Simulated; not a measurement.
# Pb2Ni2F2, r2SCAN0: a self-consistent calculation at fixed positions

Program: an electronic-structure code (development build), plane waves with its own PAW datasets. The cell is a known structure type with other elements put in, at an estimated volume. It was generated, and needn't be a real material.

## Input

Lengths are in Å, energies in eV and positions fractional. Keys for the starting density, mixing and convergence are left out.

```yaml
crystal:
  lattice:
    - [3.71912427, 0.0, 0.0]
    - [0.0, 3.71912427, 0.0]
    - [0.0, 0.0, 6.55620682]
  atoms:
    - { symbol: Pb, position: [0.0, 0.5, 0.205], spin: 0.0 }
    - { symbol: Pb, position: [0.5, 0.0, 0.795], spin: 0.0 }
    - { symbol: Ni, position: [0.0, 0.5, 0.65], spin: 2.0 }
    - { symbol: Ni, position: [0.5, 0.0, 0.35], spin: 2.0 }
    - { symbol: F, position: [0.5, 0.5, 0.0], spin: 0.0 }
    - { symbol: F, position: [0.0, 0.0, 0.0], spin: 0.0 }
kpoints:
  mp_grid: { grid: [5, 5, 3], shift: [0, 0, 0] }
magnetization:
  spin_polarized: true
scf:
  occupations: { method: fermi_dirac, width: 0.1178 }
hamiltonian:
  pseudopotentials: { kind: paw }
  xc: r2scan0
basis:
  ecutwfc: 500
```

## Result

- Free energy: -37136.0255 eV per cell, -6189.3376 eV per atom (its zero depends on the PAW datasets)
- Energy extrapolated to zero smearing: -37136.0177 eV per cell
- Valence electrons: 78
- k-points at the start of the run: 12
- Spin: collinear
- Total spin moment of the cell: about 2.0 μB

Electrons near each atom are the smooth valence density's integral over a sphere (radii in Å: Pb 1.40, Ni 1.38, F 0.96). The spheres may overlap, only waves up to 11 Å⁻¹ are summed, and the values aren't ionic charges. The spin moments are the program's own, from other spheres that don't overlap.

| Atom | Electrons | Spin moment, μB |
|---|---|---|
| Pb 1 | 12.09 | 0.00 |
| Pb 2 | 12.09 | 0.00 |
| Ni 3 | 17.31 | 1.03 |
| Ni 4 | 17.31 | 1.03 |
| F 5 | 6.84 | 0.00 |
| F 6 | 6.84 | 0.00 |

Long-wave Fourier components of the smooth valence density, as its integral over the cell times exp(-iG·r), in electrons:

| h k l | d, Å | Re | Im |
|---|---|---|---|
| 0 0 1 | 6.556 | 0.05 | 0.00 |
| 0 0 2 | 3.278 | -11.3 | 0.00 |
| 0 1 1 | 3.235 | 0.02 | -7.33 |
| 0 1 -1 | 3.235 | -0.02 | 7.33 |
| 1 0 1 | 3.235 | 0.00 | 7.31 |
| 1 0 -1 | 3.235 | 0.00 | -7.43 |
| 1 1 0 | 2.630 | -28.1 | -0.01 |
| 1 -1 0 | 2.630 | -28.1 | 0.01 |
| 0 1 2 | 2.459 | 0.02 | 29.6 |
| 0 1 -2 | 2.459 | -0.02 | -29.6 |
| 1 0 2 | 2.459 | 0.00 | -29.5 |
| 1 0 -2 | 2.459 | 0.00 | 29.8 |
| 1 1 1 | 2.441 | 20.6 | 0.04 |
| 1 1 -1 | 2.441 | 20.8 | -0.11 |

This state isn't known to be the ground state.
